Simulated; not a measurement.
# Sc4Si4Pt6, a composed functional: a self-consistent calculation at fixed positions

Program: an electronic-structure code (development build), plane waves with its own PAW datasets. The cell is a crystal's, with a point defect. It was generated, and needn't be a real material.

## Input

Lengths are in Å, energies in eV and positions fractional. Keys for the starting density, mixing and convergence are left out.

```yaml
crystal:
  lattice:
    - [6.326029, 0.036142, 0.007109]
    - [0.049415, 8.750146, -0.01599]
    - [0.004515, -0.007428, 4.011013]
  atoms:
    - { symbol: Sc, position: [0.388498, 0.179207, 0.004429] }
    - { symbol: Sc, position: [0.600553, 0.827906, 0.008475] }
    - { symbol: Si, position: [0.891043, 0.332091, 0.008772] }
    - { symbol: Sc, position: [0.096614, 0.67129, 0.984201] }
    - { symbol: Pt, position: [0.192792, 0.420867, 0.525682] }
    - { symbol: Pt, position: [0.815553, 0.592366, 0.493498] }
    - { symbol: Pt, position: [0.697279, 0.081609, 0.502215] }
    - { symbol: Pt, position: [0.306788, 0.92398, 0.515422] }
    - { symbol: Pt, position: [0.988253, 0.992951, 0.011455] }
    - { symbol: Pt, position: [0.495156, 0.498677, 0.008737] }
    - { symbol: Sc, position: [0.091743, 0.147546, 0.477519] }
    - { symbol: Si, position: [0.916377, 0.855377, 0.486113] }
    - { symbol: Si, position: [0.573339, 0.358033, 0.506464] }
    - { symbol: Si, position: [0.435169, 0.657147, 0.518416] }
kpoints:
  mp_grid: { grid: [3, 2, 5], shift: [0.0, 0.0, 0.5] }
magnetization:
  spin_polarized: false
scf:
  occupations: { method: fermi_dirac }
  lower_state_search: "off"
hamiltonian:
  pseudopotentials: { kind: paw }
  xc: { exchange: { rpw86: 0.3, slater: 0.7 }, correlation: pbe }
basis:
  ecutwfc: 420
```

## Result

- Free energy: -84556.6056 eV per cell, -6039.7575 eV per atom (its zero depends on the PAW datasets)
- Energy extrapolated to zero smearing: -84556.5124 eV per cell
- Valence electrons: 168
- k-points at the start of the run: 16
- Spin: not polarised

Electrons near each atom are the smooth valence density's integral over a sphere (radii in Å: Sc 1.40, Si 1.40, Pt 1.40). The spheres may overlap, only waves up to 11 Å⁻¹ are summed, and the values aren't ionic charges.

| Atom | Electrons |
|---|---|
| Sc 1 | 9.68 |
| Sc 2 | 9.69 |
| Si 3 | 2.99 |
| Sc 4 | 9.66 |
| Pt 5 | 17.14 |
| Pt 6 | 17.17 |
| Pt 7 | 17.16 |
| Pt 8 | 17.21 |
| Pt 9 | 17.38 |
| Pt 10 | 17.33 |
| Sc 11 | 10.56 |
| Si 12 | 4.17 |
| Si 13 | 3.90 |
| Si 14 | 3.91 |

Long-wave Fourier components of the smooth valence density, as its integral over the cell times exp(-iG·r), in electrons:

| h k l | d, Å | Re | Im |
|---|---|---|---|
| 0 1 0 | 8.750 | 7.57 | 1.81 |
| 1 0 0 | 6.326 | 1.54 | -7.05 |
| 1 1 0 | 5.154 | 1.36 | 3.28 |
| 1 -1 0 | 5.099 | 17.1 | 0.01 |
| 0 2 0 | 4.375 | 37.1 | -10.4 |
| 0 0 1 | 4.011 | -15.0 | 0.45 |
| 0 1 -1 | 3.651 | -1.27 | 11.0 |
| 0 1 1 | 3.641 | -2.43 | 7.45 |
| 1 2 0 | 3.617 | 24.1 | -7.87 |
| 1 -2 0 | 3.579 | -21.2 | 10.5 |
| 1 0 1 | 3.391 | -6.25 | -0.39 |
| 1 0 -1 | 3.384 | -12.9 | 0.41 |
| 1 1 -1 | 3.166 | 25.4 | 13.1 |
| 1 1 1 | 3.165 | 21.5 | 9.78 |

This state isn't known to be the ground state.
